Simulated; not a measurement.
# Rb, a composed functional: a self-consistent calculation at fixed positions

Program: an electronic-structure code (development build), plane waves with its own PAW datasets. The cell is a known structure type with other elements put in, then strained and with its atoms displaced. It was generated, and needn't be a real material.

## Input

Lengths are in Å, energies in eV and positions fractional. Keys for the starting density, mixing and convergence are left out.

```yaml
crystal:
  lattice:
    - [-2.454227, 2.458347, 1.901706]
    - [2.440276, -2.514203, 1.952501]
    - [2.401388, 2.461363, -1.969412]
  atoms:
    - { symbol: Rb, position: [0.9796, 0.95826, 0.960144] }
kpoints:
  mp_grid: { grid: [6, 6, 5], shift: [0.0, 0.5, 0.5] }
magnetization:
  spin_polarized: false
scf:
  occupations: { method: gaussian, width: 0.0709 }
  lower_state_search: "off"
hamiltonian:
  pseudopotentials: { kind: paw }
  xc: { exchange: r2scan, correlation: pbesol }
basis:
  ecutwfc: 500
```

## Result

- Free energy: -3283.9104 eV per cell, -3283.9104 eV per atom (its zero depends on the PAW datasets)
- Energy extrapolated to zero smearing: -3283.9090 eV per cell
- Valence electrons: 9
- k-points at the start of the run: 90
- Spin: not polarised

Electrons near each atom are the smooth valence density's integral over a sphere (radii in Å: Rb 1.40). The spheres may overlap, only waves up to 11 Å⁻¹ are summed, and the values aren't ionic charges.

| Atom | Electrons |
|---|---|
| Rb 1 | 7.50 |

Long-wave Fourier components of the smooth valence density, as its integral over the cell times exp(-iG·r), in electrons:

| h k l | d, Å | Re | Im |
|---|---|---|---|
| 1 -1 0 | 3.488 | 4.76 | -0.64 |
| 0 0 1 | 3.413 | 4.56 | 1.17 |
| 0 1 -1 | 3.075 | 4.28 | 0.05 |
| 1 0 -1 | 3.026 | 4.19 | -0.52 |
| 0 1 0 | 3.004 | 4.04 | 1.09 |
| 1 0 0 | 2.992 | 4.10 | 0.53 |
| 1 -1 1 | 2.459 | 3.09 | 0.36 |
| 1 -1 -1 | 2.420 | 2.79 | -1.13 |
| 1 -2 1 | 1.937 | 1.65 | -0.24 |
| 1 1 -1 | 1.927 | 1.61 | 0.23 |
| 0 1 -2 | 1.916 | 1.56 | -0.38 |
| 1 -2 0 | 1.909 | 1.46 | -0.61 |
| 2 -1 0 | 1.900 | 1.56 | -0.01 |
| 2 -1 -1 | 1.900 | 1.51 | -0.40 |

This state isn't known to be the ground state.
